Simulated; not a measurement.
# Lu2Co2SiC, r2SCAN: a self-consistent calculation at fixed positions

Program: an electronic-structure code (development build), plane waves with its own PAW datasets. The cell is a known structure type with other elements put in, at an estimated volume. It was generated, and needn't be a real material.

## Input

Lengths are in Å, energies in eV and positions fractional. Keys for the starting density, mixing and convergence are left out.

```yaml
crystal:
  lattice:
    - [-1.936838, 2.954734, 4.349624]
    - [3.873676, 0.0, 0.0]
    - [1.936838, 2.954734, -4.349624]
  atoms:
    - { symbol: Lu, position: [0.30991, 0.80991, 0.69009] }
    - { symbol: Lu, position: [0.69009, 0.19009, 0.30991] }
    - { symbol: Co, position: [0.7956, 0.5, 0.7956] }
    - { symbol: Co, position: [0.2044, 0.5, 0.2044] }
    - { symbol: Si, position: [0.0, 0.0, 0.0] }
    - { symbol: C, position: [0.5, 0.5, 0.5] }
kpoints:
  mp_grid: { grid: [4, 5, 4], shift: [0.5, 0.0, 0.5] }
magnetization:
  spin_polarized: false
scf:
  occupations: { method: cold, width: 0.233 }
  lower_state_search: "off"
hamiltonian:
  pseudopotentials: { kind: paw }
  xc: r2scan
basis:
  ecutwfc: 500
```

## Result

- Free energy: -40644.1882 eV per cell, -6774.0314 eV per atom (its zero depends on the PAW datasets)
- Energy extrapolated to zero smearing: -40644.1801 eV per cell
- Valence electrons: 92
- k-points at the start of the run: 26
- Spin: not polarised

Electrons near each atom are the smooth valence density's integral over a sphere (radii in Å: Lu 1.40, Co 1.39, Si 1.40, C 1.06). The spheres may overlap, only waves up to 11 Å⁻¹ are summed, and the values aren't ionic charges.

| Atom | Electrons |
|---|---|
| Lu 1 | 22.82 |
| Lu 2 | 22.82 |
| Co 3 | 17.51 |
| Co 4 | 17.51 |
| Si 5 | 3.61 |
| C 6 | 4.08 |

Long-wave Fourier components of the smooth valence density, as its integral over the cell times exp(-iG·r), in electrons:

| h k l | d, Å | Re | Im |
|---|---|---|---|
| 0 0 1 | 4.888 | -7.79 | 0.00 |
| 1 0 0 | 4.888 | -7.79 | 0.00 |
| 1 0 -1 | 4.350 | 5.02 | 0.00 |
| 0 1 0 | 3.539 | -14.7 | 0.00 |
| 1 -1 -1 | 3.539 | -14.7 | 0.00 |
| 0 1 1 | 3.240 | -39.4 | 0.00 |
| 1 -1 0 | 3.240 | -39.4 | 0.00 |
| 1 0 1 | 2.955 | 16.2 | 0.00 |
| 1 0 -2 | 2.603 | 33.6 | 0.00 |
| 2 0 -1 | 2.603 | 33.6 | 0.00 |
| 0 1 -1 | 2.598 | 18.9 | 0.00 |
| 1 1 0 | 2.598 | 18.9 | 0.00 |
| 1 -1 -2 | 2.598 | 18.9 | 0.00 |
| 2 -1 -1 | 2.598 | 18.9 | 0.00 |

This state isn't known to be the ground state.
